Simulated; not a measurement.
# Cu4Bi4S8, PBEsol +U: a self-consistent calculation at fixed positions

Program: an electronic-structure code (development build), plane waves with its own PAW datasets. The cell matches entry 9009502 of the Crystallography Open Database, at 0.987 times its volume per atom.

## Input

Lengths are in Å, energies in eV and positions fractional. Keys for the starting density, mixing and convergence are left out.

```yaml
crystal:
  lattice:
    - [6.114104, 0.0, 0.0]
    - [0.0, 3.901745, 0.0]
    - [0.0, 0.0, 14.459683]
  atoms:
    - { symbol: Cu, position: [0.746, 0.75, 0.1721] }
    - { symbol: Cu, position: [0.754, 0.25, 0.6721] }
    - { symbol: Cu, position: [0.246, 0.75, 0.3279] }
    - { symbol: Cu, position: [0.254, 0.25, 0.8279] }
    - { symbol: Bi, position: [0.2318, 0.25, 0.0638] }
    - { symbol: Bi, position: [0.2682, 0.75, 0.5638] }
    - { symbol: Bi, position: [0.7318, 0.25, 0.4362] }
    - { symbol: Bi, position: [0.7682, 0.75, 0.9362] }
    - { symbol: S, position: [0.647, 0.25, 0.102] }
    - { symbol: S, position: [0.853, 0.75, 0.602] }
    - { symbol: S, position: [0.147, 0.25, 0.398] }
    - { symbol: S, position: [0.353, 0.75, 0.898] }
    - { symbol: S, position: [0.129, 0.75, 0.182] }
    - { symbol: S, position: [0.371, 0.25, 0.682] }
    - { symbol: S, position: [0.629, 0.75, 0.318] }
    - { symbol: S, position: [0.871, 0.25, 0.818] }
kpoints:
  mp_grid: { grid: [3, 5, 2], shift: [0.0, 0.5, 0.0] }
magnetization:
  spin_polarized: false
scf:
  occupations: { method: fermi_dirac }
  lower_state_search: "off"
hamiltonian:
  pseudopotentials: { kind: paw }
  xc: pbesol
  hubbard:
    projectors: atomic
    sites: [{ species: Cu, l: d, u: 5.79, j: 0.97 }]
basis:
  ecutwfc: 420
```

## Result

- Free energy: -82405.6630 eV per cell, -5150.3539 eV per atom (its zero depends on the PAW datasets)
- Energy extrapolated to zero smearing: -82405.6585 eV per cell
- Valence electrons: 184
- k-points at the start of the run: 12
- Spin: not polarised

Electrons near each atom are the smooth valence density's integral over a sphere (radii in Å: Cu 1.40, Bi 1.40, S 1.32). The spheres may overlap, only waves up to 11 Å⁻¹ are summed, and the values aren't ionic charges.

| Atom | Electrons |
|---|---|
| Cu 1 | 18.87 |
| Cu 2 | 18.87 |
| Cu 3 | 18.87 |
| Cu 4 | 18.87 |
| Bi 5 | 12.69 |
| Bi 6 | 12.69 |
| Bi 7 | 12.69 |
| Bi 8 | 12.69 |
| S 9 | 5.34 |
| S 10 | 5.34 |
| S 11 | 5.34 |
| S 12 | 5.34 |
| S 13 | 5.36 |
| S 14 | 5.36 |
| S 15 | 5.36 |
| S 16 | 5.36 |

Eigenvalues of the Hubbard occupation matrices (for one spin):

- Cu 1 3d: 0.98 0.98 0.99 0.99 0.99
- Cu 2 3d: 0.98 0.98 0.99 0.99 0.99
- Cu 3 3d: 0.98 0.98 0.99 0.99 0.99
- Cu 4 3d: 0.98 0.98 0.99 0.99 0.99

Long-wave Fourier components of the smooth valence density, as its integral over the cell times exp(-iG·r), in electrons:

| h k l | d, Å | Re | Im |
|---|---|---|---|
| 0 0 2 | 7.230 | -11.7 | 0.00 |
| 1 0 1 | 5.631 | 0.39 | 0.00 |
| 1 0 -1 | 5.631 | 0.39 | 0.00 |
| 1 0 2 | 4.668 | 28.2 | 0.00 |
| 1 0 -2 | 4.668 | -28.2 | 0.00 |
| 1 0 3 | 3.785 | -3.24 | 0.00 |
| 1 0 -3 | 3.785 | -3.24 | 0.00 |
| 0 1 1 | 3.767 | 45.7 | 0.00 |
| 0 1 -1 | 3.767 | -45.7 | 0.00 |
| 0 0 4 | 3.615 | -38.1 | 0.00 |
| 1 1 1 | 3.207 | -47.9 | 0.00 |
| 1 1 -1 | 3.207 | -47.9 | 0.00 |
| 1 -1 1 | 3.207 | 47.9 | 0.00 |
| 1 -1 -1 | 3.207 | 47.9 | 0.00 |

This state isn't known to be the ground state.
